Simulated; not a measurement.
# Cs2F6Ni, r2SCANh: a self-consistent calculation at fixed positions

Program: an electronic-structure code (development build), plane waves with its own PAW datasets. The cell is a known structure type with other elements put in, at an estimated volume. It was generated, and needn't be a real material.

## Input

Lengths are in Å, energies in eV and positions fractional. Keys for the starting density, mixing and convergence are left out.

```yaml
crystal:
  lattice:
    - [0.0, 4.398793, 4.398793]
    - [4.398793, 0.0, 4.398793]
    - [4.398793, 4.398793, 0.0]
  atoms:
    - { symbol: Cs, position: [0.25, 0.25, 0.25] }
    - { symbol: Cs, position: [0.75, 0.75, 0.75] }
    - { symbol: F, position: [0.805, 0.195, 0.195] }
    - { symbol: F, position: [0.195, 0.805, 0.195] }
    - { symbol: F, position: [0.195, 0.805, 0.805] }
    - { symbol: F, position: [0.805, 0.195, 0.805] }
    - { symbol: F, position: [0.195, 0.195, 0.805] }
    - { symbol: F, position: [0.805, 0.805, 0.195] }
    - { symbol: Ni, position: [0.0, 0.0, 0.0] }
kpoints:
  mp_grid: { grid: [2, 2, 2], shift: [0, 0, 0] }
magnetization:
  spin_polarized: false
scf:
  occupations: { method: gaussian, width: 0.0338 }
hamiltonian:
  pseudopotentials: { kind: paw }
  xc: r2scanh
basis:
  ecutwfc: 500
```

## Result

The hybrid ran on the mesh above. Its free energy and density were then corrected to a 4×4×4 mesh, by adding the change that an r2SCAN run showed between the two meshes.

- Free energy: -22078.4601 eV per cell, -2453.1622 eV per atom (its zero depends on the PAW datasets)
- Valence electrons: 78
- k-points at the start of the run: 3
- Spin: not polarised

Electrons near each atom are the smooth valence density's integral over a sphere (radii in Å: Cs 1.40, F 0.96, Ni 1.38). The spheres may overlap, only waves up to 11 Å⁻¹ are summed, and the values aren't ionic charges.

| Atom | Electrons |
|---|---|
| Cs 1 | 6.69 |
| Cs 2 | 6.69 |
| F 3 | 6.78 |
| F 4 | 6.78 |
| F 5 | 6.78 |
| F 6 | 6.78 |
| F 7 | 6.78 |
| F 8 | 6.78 |
| Ni 9 | 21.06 |

Long-wave Fourier components of the smooth valence density, as its integral over the cell times exp(-iG·r), in electrons:

| h k l | d, Å | Re | Im |
|---|---|---|---|
| 0 0 1 | 5.079 | 28.9 | 0.00 |
| 0 1 0 | 5.079 | 28.9 | 0.00 |
| 1 0 0 | 5.079 | 28.9 | 0.00 |
| 1 1 1 | 5.079 | 28.9 | 0.00 |
| 0 1 1 | 4.399 | 20.3 | 0.00 |
| 1 0 1 | 4.399 | 20.3 | 0.00 |
| 1 1 0 | 4.399 | 20.3 | 0.00 |
| 0 1 -1 | 3.110 | 13.7 | 0.00 |
| 1 0 -1 | 3.110 | 13.7 | 0.00 |
| 1 1 2 | 3.110 | 13.7 | 0.00 |
| 1 2 1 | 3.110 | 13.7 | 0.00 |
| 1 -1 0 | 3.110 | 13.7 | 0.00 |
| 2 1 1 | 3.110 | 13.7 | 0.00 |
| 0 1 2 | 2.653 | 10.5 | 0.00 |

This state isn't known to be the ground state.
